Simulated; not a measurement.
# Dy4Sb8Ag4, PBE: a self-consistent calculation at fixed positions

Program: an electronic-structure code (development build), plane waves with its own PAW datasets. The cell is strained, with displaced atoms. It was generated, and needn't be a real material.

## Input

Lengths are in Å, energies in eV and positions fractional. Keys for the starting density, mixing and convergence are left out.

```yaml
crystal:
  lattice:
    - [8.538171, 0.011196, -0.010222]
    - [0.005598, 4.301802, 0.006038]
    - [4.256559, 0.020396, 10.567811]
  atoms:
    - { symbol: Dy, position: [0.518248, 0.254238, 0.263918] }
    - { symbol: Dy, position: [0.994392, 0.256467, 0.261676] }
    - { symbol: Dy, position: [0.027021, 0.709077, 0.71979] }
    - { symbol: Dy, position: [0.493064, 0.805541, 0.754193] }
    - { symbol: Sb, position: [0.192928, 0.215458, 0.813576] }
    - { symbol: Sb, position: [0.718142, 0.245538, 0.799089] }
    - { symbol: Sb, position: [0.29298, 0.783892, 0.185811] }
    - { symbol: Sb, position: [0.754045, 0.783131, 0.184867] }
    - { symbol: Ag, position: [0.387715, 0.30729, 0.990962] }
    - { symbol: Ag, position: [0.866616, 0.226293, 0.984759] }
    - { symbol: Ag, position: [0.091146, 0.803983, 0.013356] }
    - { symbol: Ag, position: [0.610563, 0.749925, 0.996322] }
    - { symbol: Sb, position: [0.123507, 0.286409, 0.499511] }
    - { symbol: Sb, position: [0.616892, 0.264693, 0.484804] }
    - { symbol: Sb, position: [0.364969, 0.708034, 0.502083] }
    - { symbol: Sb, position: [0.869288, 0.748735, 0.493128] }
kpoints:
  mp_grid: { grid: [3, 4, 2], shift: [0.0, 0.0, 0.0] }
magnetization:
  spin_polarized: false
scf:
  occupations: { method: fermi_dirac }
  lower_state_search: "off"
hamiltonian:
  pseudopotentials: { kind: paw }
  xc: pbe
basis:
  ecutwfc: 420
```

## Result

- Free energy: -124653.2271 eV per cell, -7790.8267 eV per atom (its zero depends on the PAW datasets)
- Energy extrapolated to zero smearing: -124651.7141 eV per cell
- Valence electrons: 276
- k-points at the start of the run: 14
- Spin: not polarised

Electrons near each atom are the smooth valence density's integral over a sphere (radii in Å: Dy 1.40, Sb 1.40, Ag 1.40). The spheres may overlap, only waves up to 11 Å⁻¹ are summed, and the values aren't ionic charges.

| Atom | Electrons |
|---|---|
| Dy 1 | 18.03 |
| Dy 2 | 17.87 |
| Dy 3 | 17.98 |
| Dy 4 | 17.90 |
| Sb 5 | 13.25 |
| Sb 6 | 13.20 |
| Sb 7 | 13.15 |
| Sb 8 | 13.28 |
| Ag 9 | 18.06 |
| Ag 10 | 18.11 |
| Ag 11 | 18.07 |
| Ag 12 | 18.12 |
| Sb 13 | 13.18 |
| Sb 14 | 13.16 |
| Sb 15 | 13.21 |
| Sb 16 | 13.10 |

Long-wave Fourier components of the smooth valence density, as its integral over the cell times exp(-iG·r), in electrons:

| h k l | d, Å | Re | Im |
|---|---|---|---|
| 0 0 1 | 10.573 | 31.1 | 0.15 |
| 1 0 0 | 7.924 | -1.84 | 2.71 |
| 1 0 1 | 7.911 | 1.51 | 7.26 |
| 1 0 -1 | 5.442 | -9.29 | 0.44 |
| 1 0 2 | 5.429 | -3.71 | -5.42 |
| 0 0 2 | 5.286 | 13.0 | 4.28 |
| 0 1 0 | 4.302 | 3.17 | -1.47 |
| 2 0 1 | 4.269 | 5.51 | 1.10 |
| 0 1 1 | 3.989 | -4.18 | 1.55 |
| 0 1 -1 | 3.981 | 28.2 | 1.14 |
| 2 0 0 | 3.962 | 28.9 | -10.1 |
| 2 0 2 | 3.955 | -14.7 | 13.7 |
| 1 0 -2 | 3.793 | 6.14 | 7.03 |
| 1 0 3 | 3.786 | 4.85 | 3.00 |

This state isn't known to be the ground state.
